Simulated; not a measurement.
# Mn4In4Y4, r2SCAN: a self-consistent calculation at fixed positions

Program: an electronic-structure code (development build), plane waves with its own PAW datasets. The cell is a known structure type with other elements put in, at an estimated volume. It was generated, and needn't be a real material.

## Input

Lengths are in Å, energies in eV and positions fractional. Keys for the starting density, mixing and convergence are left out.

```yaml
crystal:
  lattice:
    - [7.320164, 0.0, 0.0]
    - [0.0, 4.268623, 0.0]
    - [0.0, 0.0, 8.491515]
  atoms:
    - { symbol: Mn, position: [0.151, 0.25, 0.053] }
    - { symbol: Mn, position: [0.349, 0.75, 0.553] }
    - { symbol: Mn, position: [0.651, 0.25, 0.447] }
    - { symbol: Mn, position: [0.849, 0.75, 0.947] }
    - { symbol: In, position: [0.271, 0.25, 0.369] }
    - { symbol: In, position: [0.229, 0.75, 0.869] }
    - { symbol: In, position: [0.771, 0.25, 0.131] }
    - { symbol: In, position: [0.729, 0.75, 0.631] }
    - { symbol: "Y", position: [0.024, 0.25, 0.683] }
    - { symbol: "Y", position: [0.476, 0.75, 0.183] }
    - { symbol: "Y", position: [0.524, 0.25, 0.817] }
    - { symbol: "Y", position: [0.976, 0.75, 0.317] }
kpoints:
  mp_grid: { grid: [3, 4, 2], shift: [0.5, 0.0, 0.0] }
magnetization:
  spin_polarized: false
scf:
  occupations: { method: fermi_dirac, width: 0.0435 }
  lower_state_search: "off"
hamiltonian:
  pseudopotentials: { kind: paw }
  xc: r2scan
basis:
  ecutwfc: 500
```

## Result

- Free energy: -53497.2745 eV per cell, -4458.1062 eV per atom (its zero depends on the PAW datasets)
- Energy extrapolated to zero smearing: -53497.2242 eV per cell
- Valence electrons: 156
- k-points at the start of the run: 12
- Spin: not polarised

Electrons near each atom are the smooth valence density's integral over a sphere (radii in Å: Mn 1.40, In 1.40, Y 1.40). The spheres may overlap, only waves up to 11 Å⁻¹ are summed, and the values aren't ionic charges.

| Atom | Electrons |
|---|---|
| Mn 1 | 14.21 |
| Mn 2 | 14.21 |
| Mn 3 | 14.21 |
| Mn 4 | 14.21 |
| In 5 | 11.74 |
| In 6 | 11.74 |
| In 7 | 11.74 |
| In 8 | 11.74 |
| Y 9 | 8.81 |
| Y 10 | 8.81 |
| Y 11 | 8.81 |
| Y 12 | 8.81 |

Long-wave Fourier components of the smooth valence density, as its integral over the cell times exp(-iG·r), in electrons:

| h k l | d, Å | Re | Im |
|---|---|---|---|
| 1 0 1 | 5.544 | 19.5 | 0.00 |
| 1 0 -1 | 5.544 | 19.5 | 0.00 |
| 0 0 2 | 4.246 | 16.7 | 0.00 |
| 0 1 1 | 3.814 | -18.1 | 0.00 |
| 0 1 -1 | 3.814 | 18.1 | 0.00 |
| 1 0 2 | 3.673 | 8.93 | 0.00 |
| 1 0 -2 | 3.673 | -8.93 | 0.00 |
| 2 0 0 | 3.660 | -24.9 | 0.00 |
| 1 1 1 | 3.382 | -10.4 | 0.00 |
| 1 1 -1 | 3.382 | -10.4 | 0.00 |
| 1 -1 1 | 3.382 | 10.4 | 0.00 |
| 1 -1 -1 | 3.382 | 10.4 | 0.00 |
| 2 0 1 | 3.361 | -0.94 | 0.00 |
| 2 0 -1 | 3.361 | 0.94 | 0.00 |

This state isn't known to be the ground state.
